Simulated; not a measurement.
# Rb4Zr, HSE06: a self-consistent calculation at fixed positions

Program: an electronic-structure code (development build), plane waves with its own PAW datasets. The cell is a crystal's, with a point defect. It was generated, and needn't be a real material.

## Input

Lengths are in Å, energies in eV and positions fractional. Keys for the starting density, mixing and convergence are left out.

```yaml
crystal:
  lattice:
    - [3.436946, 5.948248, 0.000752]
    - [3.437566, -5.948606, -0.000959]
    - [0.000219, -0.001043, -7.251398]
  atoms:
    - { symbol: Rb, position: [0.674687, 0.316276, 0.749143] }
    - { symbol: Rb, position: [0.344347, 0.647465, 0.21866] }
    - { symbol: Zr, position: [0.730063, 0.386486, 0.202068] }
    - { symbol: Rb, position: [0.89698, 0.876317, 0.982523] }
    - { symbol: Rb, position: [0.992814, 0.939672, 0.440037] }
kpoints:
  mp_grid: { grid: [2, 2, 2], shift: [0, 0, 0] }
magnetization:
  spin_polarized: false
scf:
  occupations: { method: fermi_dirac }
hamiltonian:
  pseudopotentials: { kind: paw }
  xc: hse06
basis:
  ecutwfc: 420
```

## Result

The hybrid ran on the mesh above. Its free energy and density were then corrected to a 3×3×3 mesh, by adding the change that a PBE run showed between the two meshes.

- Free energy: -17259.0841 eV per cell, -3451.8168 eV per atom (its zero depends on the PAW datasets)
- Valence electrons: 48
- k-points at the start of the run: 8
- Spin: not polarised

Electrons near each atom are the smooth valence density's integral over a sphere (radii in Å: Rb 1.40, Zr 1.40). The spheres may overlap, only waves up to 11 Å⁻¹ are summed, and the values aren't ionic charges.

| Atom | Electrons |
|---|---|
| Rb 1 | 7.47 |
| Rb 2 | 7.47 |
| Zr 3 | 9.87 |
| Rb 4 | 7.49 |
| Rb 5 | 7.47 |

Long-wave Fourier components of the smooth valence density, as its integral over the cell times exp(-iG·r), in electrons:

| h k l | d, Å | Re | Im |
|---|---|---|---|
| 0 0 1 | 7.251 | 5.07 | -11.9 |
| 0 1 0 | 5.952 | -3.07 | 0.28 |
| 1 0 0 | 5.952 | 4.23 | 14.6 |
| 1 -1 0 | 5.948 | 1.39 | -10.1 |
| 0 1 1 | 4.601 | 1.87 | 7.14 |
| 1 0 -1 | 4.601 | 0.77 | 5.01 |
| 0 1 -1 | 4.601 | -9.12 | -4.09 |
| 1 0 1 | 4.600 | -4.36 | 4.71 |
| 1 -1 -1 | 4.600 | -4.07 | -1.01 |
| 1 -1 1 | 4.598 | 1.85 | 1.18 |
| 0 0 2 | 3.626 | -6.69 | -1.39 |
| 1 1 0 | 3.437 | 19.7 | 2.78 |
| 1 -2 0 | 3.435 | 22.3 | -7.81 |
| 2 -1 0 | 3.435 | 24.1 | -4.18 |

This state isn't known to be the ground state.
